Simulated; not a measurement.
# SnSe4Cu2Zn, PBE +U: a self-consistent calculation at fixed positions

Program: an electronic-structure code (development build), plane waves with its own PAW datasets. The cell is strained, with displaced atoms. It was generated, and needn't be a real material.

## Input

Lengths are in Å, energies in eV and positions fractional. Keys for the starting density, mixing and convergence are left out.

```yaml
crystal:
  lattice:
    - [0.003273, 5.846569, -0.001242]
    - [5.832726, 0.003273, 0.002614]
    - [2.915394, 2.926158, -5.823604]
  atoms:
    - { symbol: Sn, position: [0.49709, 0.488247, 0.993947] }
    - { symbol: Se, position: [0.653482, 0.639627, 0.255051] }
    - { symbol: Se, position: [0.375814, 0.919783, 0.771739] }
    - { symbol: Se, position: [0.047312, 0.119915, 0.28955] }
    - { symbol: Se, position: [0.951636, 0.385364, 0.710868] }
    - { symbol: Cu, position: [0.720848, 0.201902, 0.566741] }
    - { symbol: Cu, position: [0.265631, 0.758496, 0.471565] }
    - { symbol: Zn, position: [0.972128, 0.028535, 0.968373] }
kpoints:
  mp_grid: { grid: [4, 4, 3], shift: [0.5, 0.0, 0.5] }
magnetization:
  spin_polarized: true
scf:
  occupations: { method: fermi_dirac }
hamiltonian:
  pseudopotentials: { kind: paw }
  xc: pbe
  hubbard:
    projectors: all-electron-ortho-atomic
    sites: [{ species: Cu, l: d, u_eff: 2.48 }]
    double_counting: amf
basis:
  ecutwfc: 420
```

## Result

- Free energy: -44471.6087 eV per cell, -5558.9511 eV per atom (its zero depends on the PAW datasets)
- Energy extrapolated to zero smearing: -44471.5673 eV per cell
- Valence electrons: 128
- k-points at the start of the run: 24
- Spin: collinear, with every site's spin moment under 0.01 μB

Electrons near each atom are the smooth valence density's integral over a sphere (radii in Å: Sn 1.40, Se 1.40, Cu 1.40, Zn 1.40). The spheres may overlap, only waves up to 11 Å⁻¹ are summed, and the values aren't ionic charges.

| Atom | Electrons |
|---|---|
| Sn 1 | 12.06 |
| Se 2 | 14.99 |
| Se 3 | 15.22 |
| Se 4 | 14.98 |
| Se 5 | 15.21 |
| Cu 6 | 18.78 |
| Cu 7 | 18.37 |
| Zn 8 | 11.49 |

Long-wave Fourier components of the smooth valence density, as its integral over the cell times exp(-iG·r), in electrons:

| h k l | d, Å | Re | Im |
|---|---|---|---|
| 0 0 1 | 5.824 | -16.6 | 6.38 |
| 1 0 1 | 5.226 | -1.41 | -0.01 |
| 1 0 0 | 5.224 | 2.94 | 3.10 |
| 0 1 0 | 5.217 | 8.08 | -3.16 |
| 0 1 1 | 5.214 | 9.09 | 5.10 |
| 1 1 1 | 4.132 | -13.8 | -7.05 |
| 1 -1 0 | 4.127 | -13.2 | 11.7 |
| 1 1 0 | 3.370 | 39.6 | -37.0 |
| 1 1 2 | 3.369 | 56.5 | 46.9 |
| 1 -1 1 | 3.369 | 45.3 | -47.3 |
| 1 -1 -1 | 3.366 | 42.6 | 42.1 |
| 1 0 2 | 3.235 | 11.7 | -2.92 |
| 1 0 -1 | 3.234 | -4.14 | 2.23 |
| 0 1 -1 | 3.233 | -15.3 | -3.51 |

This state isn't known to be the ground state.
